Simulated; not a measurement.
# Si2Al2Sr3, PBE: a self-consistent calculation at fixed positions

Program: an electronic-structure code (development build), plane waves with its own PAW datasets. The cell is strained, with displaced atoms. It was generated, and needn't be a real material.

## Input

Lengths are in Å, energies in eV and positions fractional. Keys for the starting density, mixing and convergence are left out.

```yaml
crystal:
  lattice:
    - [0.006502, -0.000802, 4.667401]
    - [4.066184, -0.011099, 0.005484]
    - [2.003946, 9.288579, -2.332536]
  atoms:
    - { symbol: Si, position: [0.36997, 0.608205, 0.715452] }
    - { symbol: Si, position: [0.633146, 0.363995, 0.277643] }
    - { symbol: Al, position: [0.414617, 0.074429, 0.866457] }
    - { symbol: Al, position: [0.577297, 0.891816, 0.133639] }
    - { symbol: Sr, position: [0.999622, 0.477335, 0.002595] }
    - { symbol: Sr, position: [0.203746, 0.815922, 0.380656] }
    - { symbol: Sr, position: [0.82478, 0.161064, 0.633018] }
kpoints:
  mp_grid: { grid: [4, 5, 2], shift: [0.5, 0.5, 0.5] }
magnetization:
  spin_polarized: false
scf:
  occupations: { method: fermi_dirac }
  lower_state_search: "off"
hamiltonian:
  pseudopotentials: { kind: paw }
  xc: pbe
basis:
  ecutwfc: 420
```

## Result

- Free energy: -12981.6252 eV per cell, -1854.5179 eV per atom (its zero depends on the PAW datasets)
- Energy extrapolated to zero smearing: -12981.5900 eV per cell
- Valence electrons: 44
- k-points at the start of the run: 20
- Spin: not polarised

Electrons near each atom are the smooth valence density's integral over a sphere (radii in Å: Si 1.40, Al 1.40, Sr 1.40). The spheres may overlap, only waves up to 11 Å⁻¹ are summed, and the values aren't ionic charges.

| Atom | Electrons |
|---|---|
| Si 1 | 3.37 |
| Si 2 | 3.37 |
| Al 3 | 2.28 |
| Al 4 | 2.30 |
| Sr 5 | 8.09 |
| Sr 6 | 8.09 |
| Sr 7 | 8.11 |

Long-wave Fourier components of the smooth valence density, as its integral over the cell times exp(-iG·r), in electrons:

| h k l | d, Å | Re | Im |
|---|---|---|---|
| 0 0 1 | 9.294 | -1.52 | 0.37 |
| 0 0 2 | 4.647 | 1.65 | -0.42 |
| 1 0 -1 | 4.527 | 6.47 | -0.12 |
| 1 0 0 | 4.527 | 5.85 | -0.47 |
| 0 1 0 | 3.977 | -1.27 | -0.49 |
| 0 1 1 | 3.968 | -2.17 | -0.64 |
| 1 0 -2 | 3.729 | -2.48 | 0.05 |
| 1 0 1 | 3.727 | -2.05 | 1.37 |
| 0 1 -1 | 3.408 | -12.4 | -1.82 |
| 0 1 2 | 3.391 | -11.0 | 0.04 |
| 0 0 3 | 3.098 | 12.3 | -1.02 |
| 1 1 0 | 3.070 | 6.03 | -0.81 |
| 1 -1 -1 | 3.062 | 5.94 | -0.73 |
| 1 1 -1 | 2.919 | -10.9 | -0.97 |

This state isn't known to be the ground state.
